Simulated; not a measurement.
# Co3ZnN, a composed functional: a self-consistent calculation at fixed positions

Program: an electronic-structure code (development build), plane waves with its own PAW datasets. The cell is a known structure type with other elements put in, at an estimated volume. It was generated, and needn't be a real material.

## Input

Lengths are in Å, energies in eV and positions fractional. Keys for the starting density, mixing and convergence are left out.

```yaml
crystal:
  lattice:
    - [3.794674, 0.0, 0.0]
    - [0.0, 3.794674, 0.0]
    - [0.0, 0.0, 3.794674]
  atoms:
    - { symbol: Co, position: [0.0, 0.5, 0.5], spin: 3.0 }
    - { symbol: Co, position: [0.5, 0.0, 0.5], spin: 3.0 }
    - { symbol: Co, position: [0.5, 0.5, 0.0], spin: 3.0 }
    - { symbol: Zn, position: [0.0, 0.0, 0.0], spin: 0.0 }
    - { symbol: "N", position: [0.5, 0.5, 0.5], spin: 0.0 }
kpoints:
  mp_grid: { grid: [5, 5, 5], shift: [0, 0, 0] }
magnetization:
  spin_polarized: true
scf:
  occupations: { method: cold, width: 0.0149 }
hamiltonian:
  pseudopotentials: { kind: paw }
  xc:
    exchange: hjs_pbesol
    correlation: pbesol
    exx: { coeff: 0.247, omega: 0.214 }
basis:
  ecutwfc: 420
```

## Result

- Free energy: -18973.4253 eV per cell, -3794.6851 eV per atom (its zero depends on the PAW datasets)
- Energy extrapolated to zero smearing: -18973.4253 eV per cell
- Valence electrons: 68
- k-points at the start of the run: 10
- Spin: collinear
- Total spin moment of the cell: about 4.2 μB

Electrons near each atom are the smooth valence density's integral over a sphere (radii in Å: Co 1.39, Zn 1.40, N 1.02). The spheres may overlap, only waves up to 11 Å⁻¹ are summed, and the values aren't ionic charges. The spin moments are the program's own, from other spheres that don't overlap.

| Atom | Electrons | Spin moment, μB |
|---|---|---|
| Co 1 | 17.31 | 1.48 |
| Co 2 | 17.33 | 1.39 |
| Co 3 | 17.34 | 1.39 |
| Zn 4 | 11.49 | -0.11 |
| N 5 | 5.19 | 0.10 |

Long-wave Fourier components of the smooth valence density, as its integral over the cell times exp(-iG·r), in electrons:

| h k l | d, Å | Re | Im |
|---|---|---|---|
| 0 0 1 | 3.795 | -8.28 | 0.00 |
| 0 1 0 | 3.795 | -8.29 | 0.00 |
| 1 0 0 | 3.795 | -8.32 | 0.00 |
| 0 1 1 | 2.683 | -0.95 | 0.00 |
| 0 1 -1 | 2.683 | -1.05 | 0.00 |
| 1 0 1 | 2.683 | -0.95 | 0.00 |
| 1 0 -1 | 2.683 | -1.01 | 0.00 |
| 1 1 0 | 2.683 | -1.01 | 0.00 |
| 1 -1 0 | 2.683 | -0.95 | 0.00 |
| 1 1 1 | 2.191 | 35.4 | 0.00 |
| 1 1 -1 | 2.191 | 35.6 | 0.00 |
| 1 -1 1 | 2.191 | 35.4 | 0.00 |
| 1 -1 -1 | 2.191 | 35.4 | 0.00 |
| 0 0 2 | 1.897 | 35.4 | 0.00 |

This state isn't known to be the ground state.
